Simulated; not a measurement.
# SmTb2Si2, r2SCAN: a self-consistent calculation at fixed positions

Program: an electronic-structure code (development build), plane waves with its own PAW datasets. The cell is a known structure type with other elements put in, at an estimated volume. It was generated, and needn't be a real material.

## Input

Lengths are in Å, energies in eV and positions fractional. Keys for the starting density, mixing and convergence are left out.

```yaml
crystal:
  lattice:
    - [0.0, 4.53198055, 0.0]
    - [4.53198055, 0.0, 0.0]
    - [2.26599078, 2.26599078, -5.42941938]
  atoms:
    - { symbol: Sm, position: [0.0, 0.0, 0.0] }
    - { symbol: Tb, position: [0.75, 0.25, 0.5] }
    - { symbol: Tb, position: [0.25, 0.75, 0.5] }
    - { symbol: Si, position: [0.368, 0.368, 0.264] }
    - { symbol: Si, position: [0.632, 0.632, 0.736] }
kpoints:
  mp_grid: { grid: [4, 4, 4], shift: [0.0, 0.0, 0.5] }
magnetization:
  spin_polarized: false
scf:
  occupations: { method: fermi_dirac, width: 0.1342 }
  lower_state_search: standard
hamiltonian:
  pseudopotentials: { kind: paw }
  xc: r2scan
basis:
  ecutwfc: 500
```

## Result

- Free energy: -29433.8633 eV per cell, -5886.7727 eV per atom (its zero depends on the PAW datasets)
- Energy extrapolated to zero smearing: -29433.6080 eV per cell
- Valence electrons: 62
- k-points at the start of the run: 32 (the crystal's symmetry wasn't imposed)
- Spin: not polarised

Electrons near each atom are the smooth valence density's integral over a sphere (radii in Å: Sm 1.40, Tb 1.40, Si 1.40). The spheres may overlap, only waves up to 11 Å⁻¹ are summed, and the values aren't ionic charges.

| Atom | Electrons |
|---|---|
| Sm 1 | 13.64 |
| Tb 2 | 17.25 |
| Tb 3 | 17.25 |
| Si 4 | 3.62 |
| Si 5 | 3.62 |

Long-wave Fourier components of the smooth valence density, as its integral over the cell times exp(-iG·r), in electrons:

| h k l | d, Å | Re | Im |
|---|---|---|---|
| 0 0 1 | 5.429 | -19.6 | 0.00 |
| 0 1 1 | 4.182 | 8.25 | 0.00 |
| 1 0 1 | 4.182 | 8.25 | 0.00 |
| 0 1 0 | 4.182 | 8.25 | 0.00 |
| 1 0 0 | 4.182 | 8.25 | 0.00 |
| 1 -1 0 | 3.205 | -12.4 | 0.00 |
| 1 1 1 | 3.205 | -12.4 | 0.00 |
| 0 1 2 | 2.828 | 9.77 | 0.00 |
| 1 0 2 | 2.828 | 9.77 | 0.00 |
| 0 1 -1 | 2.828 | 9.77 | 0.00 |
| 1 0 -1 | 2.828 | 9.77 | 0.00 |
| 1 1 2 | 2.760 | 29.3 | 0.00 |
| 1 -1 1 | 2.760 | 29.3 | 0.00 |
| 1 -1 -1 | 2.760 | 29.3 | 0.00 |

This state isn't known to be the ground state.
